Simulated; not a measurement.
# Pr2P2O8, PBE: a self-consistent calculation at fixed positions

Program: an electronic-structure code (development build), plane waves with its own PAW datasets. The cell is a known structure type with other elements put in, then strained and with its atoms displaced. It was generated, and needn't be a real material.

## Input

Lengths are in Å, energies in eV and positions fractional. Keys for the starting density, mixing and convergence are left out.

```yaml
crystal:
  lattice:
    - [-3.563535, 3.456271, 3.082105]
    - [3.452184, -3.494187, 2.998128]
    - [3.610357, 3.541009, -3.125463]
  atoms:
    - { symbol: Pr, position: [0.874092, 0.115435, 0.749768] }
    - { symbol: Pr, position: [0.13429, 0.88861, 0.255226] }
    - { symbol: P, position: [0.614838, 0.365519, 0.242331] }
    - { symbol: P, position: [0.351922, 0.611027, 0.738413] }
    - { symbol: O, position: [0.284369, 0.210067, 0.081613] }
    - { symbol: O, position: [0.193031, 0.625774, 0.905222] }
    - { symbol: O, position: [0.632997, 0.212942, 0.41583] }
    - { symbol: O, position: [0.225264, 0.294319, 0.574811] }
    - { symbol: O, position: [0.709068, 0.786401, 0.91892] }
    - { symbol: O, position: [0.791053, 0.701941, 0.408318] }
    - { symbol: O, position: [0.367103, 0.779251, 0.573892] }
    - { symbol: O, position: [0.787416, 0.370831, 0.079817] }
kpoints:
  mp_grid: { grid: [4, 4, 4], shift: [0.5, 0.0, 0.5] }
magnetization:
  spin_polarized: false
scf:
  occupations: { method: fermi_dirac }
  lower_state_search: "off"
hamiltonian:
  pseudopotentials: { kind: paw }
  xc: pbe
basis:
  ecutwfc: 420
```

## Result

- Free energy: -19932.7905 eV per cell, -1661.0659 eV per atom (its zero depends on the PAW datasets)
- Energy extrapolated to zero smearing: -19932.3102 eV per cell
- Valence electrons: 84
- k-points at the start of the run: 32
- Spin: not polarised

Electrons near each atom are the smooth valence density's integral over a sphere (radii in Å: Pr 1.40, P 1.39, O 0.95). The spheres may overlap, only waves up to 11 Å⁻¹ are summed, and the values aren't ionic charges.

| Atom | Electrons |
|---|---|
| Pr 1 | 10.53 |
| Pr 2 | 10.58 |
| P 3 | 9.70 |
| P 4 | 9.46 |
| O 5 | 5.97 |
| O 6 | 5.90 |
| O 7 | 5.94 |
| O 8 | 5.99 |
| O 9 | 5.84 |
| O 10 | 5.94 |
| O 11 | 5.93 |
| O 12 | 5.88 |

Long-wave Fourier components of the smooth valence density, as its integral over the cell times exp(-iG·r), in electrons:

| h k l | d, Å | Re | Im |
|---|---|---|---|
| 0 0 1 | 5.002 | -0.59 | -0.40 |
| 1 -1 0 | 4.937 | 0.73 | -0.80 |
| 1 0 -1 | 4.690 | 3.92 | 0.43 |
| 0 1 -1 | 4.616 | -1.89 | 0.27 |
| 1 0 0 | 4.561 | 3.51 | -0.58 |
| 0 1 0 | 4.525 | 3.09 | -0.46 |
| 1 -1 -1 | 3.529 | 27.3 | 0.02 |
| 1 -1 1 | 3.498 | -26.7 | -0.72 |
| 1 1 -1 | 3.038 | 1.12 | -0.78 |
| 1 0 -2 | 2.854 | 4.73 | -1.15 |
| 0 1 -2 | 2.829 | 5.04 | -0.64 |
| 2 -1 -1 | 2.817 | -4.28 | 1.67 |
| 2 -1 0 | 2.780 | 4.36 | -0.27 |
| 1 -2 1 | 2.768 | 3.44 | 0.64 |

This state isn't known to be the ground state.
